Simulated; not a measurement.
# H4Te8, PBE: a self-consistent calculation at fixed positions

Program: an electronic-structure code (development build), plane waves with its own PAW datasets. The cell is a known structure type with other elements put in, at an estimated volume. It was generated, and needn't be a real material.

## Input

Lengths are in Å, energies in eV and positions fractional. Keys for the starting density, mixing and convergence are left out.

```yaml
crystal:
  lattice:
    - [6.027862, 0.0, 0.0]
    - [0.0, 3.354569, 0.0]
    - [0.0, 0.0, 13.500798]
  atoms:
    - { symbol: H, position: [0.5414, 0.0, 0.9851] }
    - { symbol: H, position: [0.4586, 0.5, 0.4851] }
    - { symbol: H, position: [0.9005, 0.5, 0.0] }
    - { symbol: H, position: [0.0995, 0.0, 0.5] }
    - { symbol: Te, position: [0.2941, 0.5, 0.0965] }
    - { symbol: Te, position: [0.7059, 0.0, 0.5965] }
    - { symbol: Te, position: [0.3559, 0.0, 0.3449] }
    - { symbol: Te, position: [0.6441, 0.5, 0.8449] }
    - { symbol: Te, position: [0.8517, 0.5, 0.3893] }
    - { symbol: Te, position: [0.1483, 0.0, 0.8893] }
    - { symbol: Te, position: [0.8002, 0.0, 0.14] }
    - { symbol: Te, position: [0.1998, 0.5, 0.64] }
kpoints:
  mp_grid: { grid: [3, 5, 2], shift: [0.0, 0.0, 0.5] }
magnetization:
  spin_polarized: false
scf:
  occupations: { method: gaussian, width: 0.016 }
  lower_state_search: "off"
hamiltonian:
  pseudopotentials: { kind: paw }
  xc: pbe
basis:
  ecutwfc: 420
```

## Result

- Free energy: -55893.7386 eV per cell, -4657.8115 eV per atom (its zero depends on the PAW datasets)
- Energy extrapolated to zero smearing: -55893.7378 eV per cell
- Valence electrons: 132
- k-points at the start of the run: 6
- Spin: not polarised

Electrons near each atom are the smooth valence density's integral over a sphere (radii in Å: H 0.66, Te 1.40). The spheres may overlap, only waves up to 11 Å⁻¹ are summed, and the values aren't ionic charges.

| Atom | Electrons |
|---|---|
| H 1 | 0.47 |
| H 2 | 0.47 |
| H 3 | 0.47 |
| H 4 | 0.47 |
| Te 5 | 13.85 |
| Te 6 | 13.85 |
| Te 7 | 13.83 |
| Te 8 | 13.83 |
| Te 9 | 13.84 |
| Te 10 | 13.84 |
| Te 11 | 13.83 |
| Te 12 | 13.83 |

Long-wave Fourier components of the smooth valence density, as its integral over the cell times exp(-iG·r), in electrons:

| h k l | d, Å | Re | Im |
|---|---|---|---|
| 0 0 2 | 6.750 | 2.82 | 0.18 |
| 1 0 0 | 6.028 | 0.15 | 0.00 |
| 1 0 1 | 5.504 | 1.22 | -8.01 |
| 1 0 -1 | 5.504 | -1.22 | -8.01 |
| 1 0 2 | 4.496 | 4.16 | -1.16 |
| 1 0 -2 | 4.496 | 4.16 | 1.16 |
| 1 0 3 | 3.606 | 1.05 | -19.5 |
| 1 0 -3 | 3.606 | -1.05 | -19.5 |
| 0 0 4 | 3.375 | -65.8 | -12.2 |
| 0 1 1 | 3.256 | 0.42 | -7.58 |
| 0 1 -1 | 3.256 | 0.42 | 7.58 |
| 2 0 0 | 3.014 | -39.4 | 0.00 |
| 1 0 4 | 2.945 | -3.59 | 16.5 |
| 1 0 -4 | 2.945 | -3.59 | -16.5 |

This state isn't known to be the ground state.
